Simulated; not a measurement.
# N8, r2SCAN: a self-consistent calculation at fixed positions

Program: an electronic-structure code (development build), plane waves with its own PAW datasets. The cell is strained, with displaced atoms. It was generated, and needn't be a real material.

## Input

Lengths are in Å, energies in eV and positions fractional. Keys for the starting density, mixing and convergence are left out.

```yaml
crystal:
  lattice:
    - [5.64915425, 0.00834715, 0.20304547]
    - [0.00834715, 5.57334009, -0.00656838]
    - [0.20304547, -0.00656838, 5.63070245]
  atoms:
    - { symbol: "N", position: [0.05661268, 0.05606496, 0.05651809] }
    - { symbol: "N", position: [0.44554423, 0.94582316, 0.5548785] }
    - { symbol: "N", position: [0.56163154, 0.44410584, 0.96414164] }
    - { symbol: "N", position: [0.94064556, 0.57175367, 0.43945877] }
    - { symbol: "N", position: [0.93938701, 0.95225991, 0.93975085] }
    - { symbol: "N", position: [0.5517023, 0.04751951, 0.45230464] }
    - { symbol: "N", position: [0.43879147, 0.55700224, 0.05709158] }
    - { symbol: "N", position: [0.0482856, 0.4616893, 0.54170522] }
kpoints:
  mp_grid: { grid: [3, 3, 3], shift: [0.5, 0.0, 0.0] }
magnetization:
  spin_polarized: false
scf:
  occupations: { method: fermi_dirac }
  lower_state_search: "off"
hamiltonian:
  pseudopotentials: { kind: paw }
  xc: r2scan
basis:
  ecutwfc: 500
```

## Result

- Free energy: -3077.1140 eV per cell, -384.6393 eV per atom (its zero depends on the PAW datasets)
- Energy extrapolated to zero smearing: -3077.1140 eV per cell
- Valence electrons: 40
- k-points at the start of the run: 14
- Spin: not polarised

Electrons near each atom are the smooth valence density's integral over a sphere (radii in Å: N 1.02). The spheres may overlap, only waves up to 11 Å⁻¹ are summed, and the values aren't ionic charges.

| Atom | Electrons |
|---|---|
| N 1 | 5.43 |
| N 2 | 6.01 |
| N 3 | 5.74 |
| N 4 | 5.68 |
| N 5 | 5.43 |
| N 6 | 6.01 |
| N 7 | 5.74 |
| N 8 | 5.68 |

Long-wave Fourier components of the smooth valence density, as its integral over the cell times exp(-iG·r), in electrons:

| h k l | d, Å | Re | Im |
|---|---|---|---|
| 1 0 0 | 5.638 | 0.02 | 0.33 |
| 0 0 1 | 5.620 | -0.08 | -0.77 |
| 0 1 0 | 5.573 | 0.21 | 0.85 |
| 1 0 1 | 4.132 | -0.29 | -0.01 |
| 1 1 0 | 3.970 | -0.19 | 0.25 |
| 0 1 -1 | 3.962 | -0.23 | -2.03 |
| 1 -1 0 | 3.958 | -0.34 | -0.41 |
| 0 1 1 | 3.952 | -0.28 | 0.00 |
| 1 0 -1 | 3.844 | 0.09 | 0.00 |
| 1 1 1 | 3.320 | 23.3 | -0.52 |
| 1 -1 1 | 3.318 | 22.9 | 0.39 |
| 1 1 -1 | 3.170 | 22.8 | -0.41 |
| 1 -1 -1 | 3.159 | 22.4 | 0.97 |
| 2 0 0 | 2.819 | 18.3 | 0.52 |

This state isn't known to be the ground state.
